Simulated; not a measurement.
# Mo6Zr2, LDA with spin-orbit coupling: a self-consistent calculation at fixed positions

Program: an electronic-structure code (development build), plane waves with its own PAW datasets. The cell is strained, with displaced atoms. It was generated, and needn't be a real material.

## Input

Lengths are in Å, energies in eV and positions fractional. Keys for the starting density, mixing and convergence are left out.

```yaml
crystal:
  lattice:
    - [5.113305, 0.012412, 0.001846]
    - [0.012412, 5.110455, -0.007184]
    - [0.001846, -0.007184, 5.105752]
  atoms:
    - { symbol: Mo, position: [0.239595, 0.997273, 0.504384], spin: 2, spin_axis: [0.00036, -0.00141, 1.0] }
    - { symbol: Mo, position: [0.49369, 0.748444, 0.005606], spin: 2, spin_axis: [0.00036, -0.00141, 1.0] }
    - { symbol: Mo, position: [0.730435, 0.980693, 0.513675], spin: 2, spin_axis: [0.00036, -0.00141, 1.0] }
    - { symbol: Mo, position: [0.500302, 0.249561, 0.003307], spin: 2, spin_axis: [0.00036, -0.00141, 1.0] }
    - { symbol: Mo, position: [0.996431, 0.50001, 0.760157], spin: 2, spin_axis: [0.00036, -0.00141, 1.0] }
    - { symbol: Mo, position: [0.00555, 0.483165, 0.234956], spin: 2, spin_axis: [0.00036, -0.00141, 1.0] }
    - { symbol: Zr, position: [0.019984, 0.992841, 0.002319] }
    - { symbol: Zr, position: [0.518426, 0.507045, 0.516551] }
kpoints:
  mp_grid: { grid: [4, 4, 4], shift: [0.5, 0.5, 0.5] }
magnetization:
  noncollinear: true
  spin_orbit: true
scf:
  occupations: { method: fermi_dirac }
hamiltonian:
  pseudopotentials: { kind: paw_fr }
  xc: lda
basis:
  ecutwfc: 420
```

## Result

- Free energy: -37218.4018 eV per cell, -4652.3002 eV per atom (its zero depends on the PAW datasets)
- Energy extrapolated to zero smearing: -37218.2667 eV per cell
- Valence electrons: 108
- k-points at the start of the run: 64
- Spin: spinor wavefunctions, with every site's spin moment under 0.01 μB

Electrons near each atom are the smooth valence density's integral over a sphere (radii in Å: Mo 1.40, Zr 1.40). The spheres may overlap, only waves up to 11 Å⁻¹ are summed, and the values aren't ionic charges.

| Atom | Electrons |
|---|---|
| Mo 1 | 12.84 |
| Mo 2 | 12.88 |
| Mo 3 | 12.85 |
| Mo 4 | 12.84 |
| Mo 5 | 12.89 |
| Mo 6 | 12.85 |
| Zr 7 | 10.53 |
| Zr 8 | 10.51 |

Long-wave Fourier components of the smooth valence density, as its integral over the cell times exp(-iG·r), in electrons:

| h k l | d, Å | Re | Im |
|---|---|---|---|
| 1 0 0 | 5.113 | -0.66 | -0.72 |
| 0 1 0 | 5.110 | -0.09 | 1.20 |
| 0 0 1 | 5.106 | 1.87 | 1.50 |
| 1 1 0 | 3.623 | -4.96 | -2.84 |
| 0 1 -1 | 3.617 | -4.33 | -1.47 |
| 1 0 1 | 3.614 | -3.13 | -2.44 |
| 1 0 -1 | 3.612 | -0.78 | -1.64 |
| 0 1 1 | 3.607 | -6.27 | -1.25 |
| 1 -1 0 | 3.606 | -3.74 | -0.66 |
| 1 1 -1 | 2.957 | 1.27 | 0.31 |
| 1 1 1 | 2.953 | -0.35 | 0.96 |
| 1 -1 1 | 2.949 | -0.94 | -0.03 |
| 1 -1 -1 | 2.942 | -2.80 | -0.93 |
| 2 0 0 | 2.557 | 22.4 | -4.40 |

This state isn't known to be the ground state.
